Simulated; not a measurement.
# INa4P2, PBE: a self-consistent calculation at fixed positions

Program: an electronic-structure code (development build), plane waves with its own PAW datasets. The cell is a crystal's, with a point defect. It was generated, and needn't be a real material.

## Input

Lengths are in Å, energies in eV and positions fractional. Keys for the starting density, mixing and convergence are left out.

```yaml
crystal:
  lattice:
    - [2.988586, 5.154067, 0.051912]
    - [-2.965946, 5.140995, 0.039681]
    - [-2.954128, 1.793031, 9.278109]
  atoms:
    - { symbol: I, position: [0.983324, 0.046891, 0.001972] }
    - { symbol: Na, position: [0.375175, 0.237076, 0.156548] }
    - { symbol: Na, position: [0.573009, 0.809592, 0.808357] }
    - { symbol: P, position: [0.034299, 0.85138, 0.24401] }
    - { symbol: P, position: [0.907513, 0.176969, 0.74393] }
    - { symbol: Na, position: [0.18919, 0.624934, 0.632213] }
    - { symbol: Na, position: [0.812414, 0.421818, 0.377076] }
kpoints:
  mp_grid: { grid: [4, 4, 2], shift: [0.5, 0.5, 0.5] }
magnetization:
  spin_polarized: false
scf:
  occupations: { method: fermi_dirac }
  lower_state_search: "off"
hamiltonian:
  pseudopotentials: { kind: paw }
  xc: pbe
total_charge: -2
basis:
  ecutwfc: 420
```

## Result

- Free energy: -14963.2250 eV per cell, -2137.6036 eV per atom (its zero depends on the PAW datasets)
- Energy extrapolated to zero smearing: -14963.1764 eV per cell
- Valence electrons: 65
- k-points at the start of the run: 16
- Spin: not polarised

Electrons near each atom are the smooth valence density's integral over a sphere (radii in Å: I 1.40, Na 1.40, P 1.39). The spheres may overlap, only waves up to 11 Å⁻¹ are summed, and the values aren't ionic charges.

| Atom | Electrons |
|---|---|
| I 1 | 15.42 |
| Na 2 | 8.18 |
| Na 3 | 8.18 |
| P 4 | 4.57 |
| P 5 | 4.41 |
| Na 6 | 8.18 |
| Na 7 | 8.18 |

Long-wave Fourier components of the smooth valence density, as its integral over the cell times exp(-iG·r), in electrons:

| h k l | d, Å | Re | Im |
|---|---|---|---|
| 0 0 1 | 9.268 | 11.8 | 1.02 |
| 1 0 0 | 5.089 | 13.9 | 0.63 |
| 0 1 1 | 5.064 | 9.70 | -4.42 |
| 1 1 0 | 5.045 | 11.7 | -2.83 |
| 1 1 1 | 4.855 | 8.03 | 0.73 |
| 1 0 -1 | 4.821 | 4.10 | 1.73 |
| 0 1 0 | 4.816 | 7.87 | -2.97 |
| 0 0 2 | 4.634 | -2.76 | -2.73 |
| 1 0 1 | 4.170 | 3.48 | -3.14 |
| 0 1 2 | 4.146 | 4.04 | -6.82 |
| 1 1 -1 | 4.101 | 2.69 | -2.08 |
| 1 1 2 | 3.811 | 34.4 | -3.00 |
| 0 1 -1 | 3.766 | 34.2 | -7.93 |
| 1 0 -2 | 3.760 | 33.4 | 0.92 |

This state isn't known to be the ground state.
